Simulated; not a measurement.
# CoSe4SnCu2, PBE: a self-consistent calculation at fixed positions

Program: an electronic-structure code (development build), plane waves with its own PAW datasets. The cell is a slab in vacuum. It was generated, and needn't be a real material.

## Input

Lengths are in Å, energies in eV and positions fractional. Keys for the starting density, mixing and convergence are left out.

```yaml
crystal:
  lattice:
    - [6.916499, 0.0, 0.0]
    - [2.318285, -6.710504, 0.0]
    - [0.0, 0.0, 16.568285]
  atoms:
    - { symbol: Co, position: [0.597298, 0.388905, 0.19032] }
    - { symbol: Se, position: [0.227322, 0.49757, 0.190526] }
    - { symbol: Se, position: [0.743964, 0.524126, 0.071792] }
    - { symbol: Se, position: [0.70684, 0.017405, 0.188783] }
    - { symbol: Se, position: [0.249536, 0.012737, 0.060098] }
    - { symbol: Sn, position: [0.098497, 0.887422, 0.192472] }
    - { symbol: Cu, position: [0.607379, 0.888338, 0.060743] }
    - { symbol: Cu, position: [0.116708, 0.3826, 0.063142] }
kpoints:
  mp_grid: { grid: [3, 3, 1], shift: [0.5, 0.5, 0.0] }
magnetization:
  spin_polarized: false
scf:
  occupations: { method: fermi_dirac }
  lower_state_search: "off"
hamiltonian:
  pseudopotentials: { kind: paw }
  xc: pbe
basis:
  ecutwfc: 420
```

## Result

- Free energy: -46274.6226 eV per cell, -5784.3278 eV per atom (its zero depends on the PAW datasets)
- Energy extrapolated to zero smearing: -46274.4353 eV per cell
- Valence electrons: 133
- k-points at the start of the run: 5
- Spin: not polarised

Electrons near each atom are the smooth valence density's integral over a sphere (radii in Å: Co 1.39, Se 1.40, Sn 1.40, Cu 1.40). The spheres may overlap, only waves up to 11 Å⁻¹ are summed, and the values aren't ionic charges.

| Atom | Electrons |
|---|---|
| Co 1 | 16.16 |
| Se 2 | 14.97 |
| Se 3 | 14.90 |
| Se 4 | 14.97 |
| Se 5 | 14.97 |
| Sn 6 | 12.15 |
| Cu 7 | 18.35 |
| Cu 8 | 18.27 |

Long-wave Fourier components of the smooth valence density, as its integral over the cell times exp(-iG·r), in electrons:

| h k l | d, Å | Re | Im |
|---|---|---|---|
| 0 0 1 | 16.568 | 86.3 | -84.6 |
| 0 0 2 | 8.284 | 2.98 | -88.0 |
| 0 1 0 | 6.710 | -2.41 | -3.53 |
| 1 0 0 | 6.537 | -6.10 | 0.84 |
| 0 1 1 | 6.220 | -3.69 | 2.62 |
| 0 1 -1 | 6.220 | 3.50 | -4.85 |
| 1 0 1 | 6.081 | -1.15 | 4.59 |
| 1 0 -1 | 6.081 | -5.11 | -5.05 |
| 1 1 0 | 5.705 | -15.1 | 1.49 |
| 0 0 3 | 5.523 | -27.0 | -34.7 |
| 1 1 1 | 5.395 | -9.82 | -21.4 |
| 1 1 -1 | 5.395 | -42.8 | -8.78 |
| 0 1 2 | 5.214 | 1.73 | 6.64 |
| 0 1 -2 | 5.214 | 7.15 | -0.13 |

This state isn't known to be the ground state.
